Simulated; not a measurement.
# B2, r2SCAN: a self-consistent calculation at fixed positions

Program: an electronic-structure code (development build), plane waves with its own PAW datasets. The cell is a known structure type with other elements put in, then strained and with its atoms displaced. It was generated, and needn't be a real material.

## Input

Lengths are in Å, energies in eV and positions fractional. Keys for the starting density, mixing and convergence are left out.

```yaml
crystal:
  lattice:
    - [-0.027555, 2.030463, 1.966972]
    - [2.139236, -0.068899, 2.008317]
    - [2.065833, 1.998406, 0.004503]
  atoms:
    - { symbol: B, position: [0.991832, 0.011737, 0.988326] }
    - { symbol: B, position: [0.243108, 0.216082, 0.307154] }
kpoints:
  mp_grid: { grid: [7, 7, 8], shift: [0.5, 0.0, 0.5] }
magnetization:
  spin_polarized: false
scf:
  occupations: { method: fermi_dirac }
  lower_state_search: "off"
hamiltonian:
  pseudopotentials: { kind: paw }
  xc: r2scan
basis:
  ecutwfc: 500
```

## Result

- Free energy: -310.9498 eV per cell, -155.4749 eV per atom (its zero depends on the PAW datasets)
- Energy extrapolated to zero smearing: -310.9379 eV per cell
- Valence electrons: 6
- k-points at the start of the run: 196
- Spin: not polarised

Electrons near each atom are the smooth valence density's integral over a sphere (radii in Å: B 1.15). The spheres may overlap, only waves up to 11 Å⁻¹ are summed, and the values aren't ionic charges.

| Atom | Electrons |
|---|---|
| B 1 | 3.12 |
| B 2 | 3.12 |

Long-wave Fourier components of the smooth valence density, as its integral over the cell times exp(-iG·r), in electrons:

| h k l | d, Å | Re | Im |
|---|---|---|---|
| 0 1 0 | 2.434 | 1.15 | -1.00 |
| 1 0 0 | 2.369 | 0.88 | -0.80 |
| 1 1 1 | 2.330 | 0.91 | 0.86 |
| 0 0 1 | 2.325 | 0.44 | -0.58 |
| 0 1 1 | 2.114 | 0.01 | 0.10 |
| 1 0 1 | 2.047 | 0.03 | 0.31 |
| 1 1 0 | 1.985 | 0.02 | -0.21 |
| 1 -1 0 | 1.507 | 0.18 | 0.00 |
| 1 2 1 | 1.463 | 0.19 | 0.01 |
| 1 1 2 | 1.436 | -0.08 | 0.01 |
| 1 0 -1 | 1.432 | -0.10 | -0.02 |
| 2 1 1 | 1.413 | 0.10 | 0.00 |
| 0 2 1 | 1.291 | -0.03 | -0.03 |
| 1 -1 -1 | 1.270 | -0.09 | -0.12 |

This state isn't known to be the ground state.
